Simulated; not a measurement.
# Ga2Ce6, PBE: a self-consistent calculation at fixed positions

Program: an electronic-structure code (development build), plane waves with its own PAW datasets. The cell is disordered. It was generated, and needn't be a real material.

## Input

Lengths are in Å, energies in eV and positions fractional. Keys for the starting density, mixing and convergence are left out.

```yaml
crystal:
  lattice:
    - [7.541032, -0.719475, -0.67919]
    - [0.94442, 7.777753, -0.606362]
    - [0.257366, -1.217617, 4.939111]
  atoms:
    - { symbol: Ga, position: [0.977049, 0.272043, 0.839969] }
    - { symbol: Ga, position: [0.100924, 0.093791, 0.356018] }
    - { symbol: Ce, position: [0.108131, 0.570695, 0.329175] }
    - { symbol: Ce, position: [0.38189, 0.895448, 0.770189] }
    - { symbol: Ce, position: [0.856586, 0.901756, 0.800516] }
    - { symbol: Ce, position: [0.744513, 0.283057, 0.353322] }
    - { symbol: Ce, position: [0.630929, 0.671929, 0.176989] }
    - { symbol: Ce, position: [0.354188, 0.353435, 0.73504] }
kpoints:
  mp_grid: { grid: [3, 3, 4], shift: [0.0, 0.0, 0.0] }
magnetization:
  spin_polarized: false
scf:
  occupations: { method: fermi_dirac }
  lower_state_search: "off"
hamiltonian:
  pseudopotentials: { kind: paw }
  xc: pbe
basis:
  ecutwfc: 420
```

## Result

- Free energy: -47017.2408 eV per cell, -5877.1551 eV per atom (its zero depends on the PAW datasets)
- Energy extrapolated to zero smearing: -47016.4364 eV per cell
- Valence electrons: 98
- k-points at the start of the run: 19
- Spin: not polarised

Electrons near each atom are the smooth valence density's integral over a sphere (radii in Å: Ga 1.40, Ce 1.40). The spheres may overlap, only waves up to 11 Å⁻¹ are summed, and the values aren't ionic charges.

| Atom | Electrons |
|---|---|
| Ga 1 | 12.03 |
| Ga 2 | 11.88 |
| Ce 3 | 9.33 |
| Ce 4 | 9.29 |
| Ce 5 | 9.34 |
| Ce 6 | 9.32 |
| Ce 7 | 9.34 |
| Ce 8 | 9.36 |

Long-wave Fourier components of the smooth valence density, as its integral over the cell times exp(-iG·r), in electrons:

| h k l | d, Å | Re | Im |
|---|---|---|---|
| 1 0 0 | 7.602 | 15.2 | -1.20 |
| 0 1 0 | 7.480 | 2.58 | -11.5 |
| 1 1 0 | 5.412 | 2.62 | -15.6 |
| 1 -1 0 | 5.254 | 8.09 | 14.2 |
| 0 0 1 | 4.850 | -3.27 | 3.57 |
| 0 1 -1 | 4.791 | -5.12 | -3.27 |
| 1 0 -1 | 4.097 | -7.90 | 9.71 |
| 1 1 -1 | 4.096 | 0.95 | 2.22 |
| 1 0 1 | 4.081 | 1.84 | 3.06 |
| 1 -1 1 | 4.012 | -6.10 | 7.87 |
| 2 0 0 | 3.801 | 4.81 | -1.19 |
| 0 2 0 | 3.740 | -9.07 | 3.68 |
| 0 1 1 | 3.599 | 2.65 | 10.7 |
| 0 2 -1 | 3.527 | 25.6 | 13.2 |

This state isn't known to be the ground state.
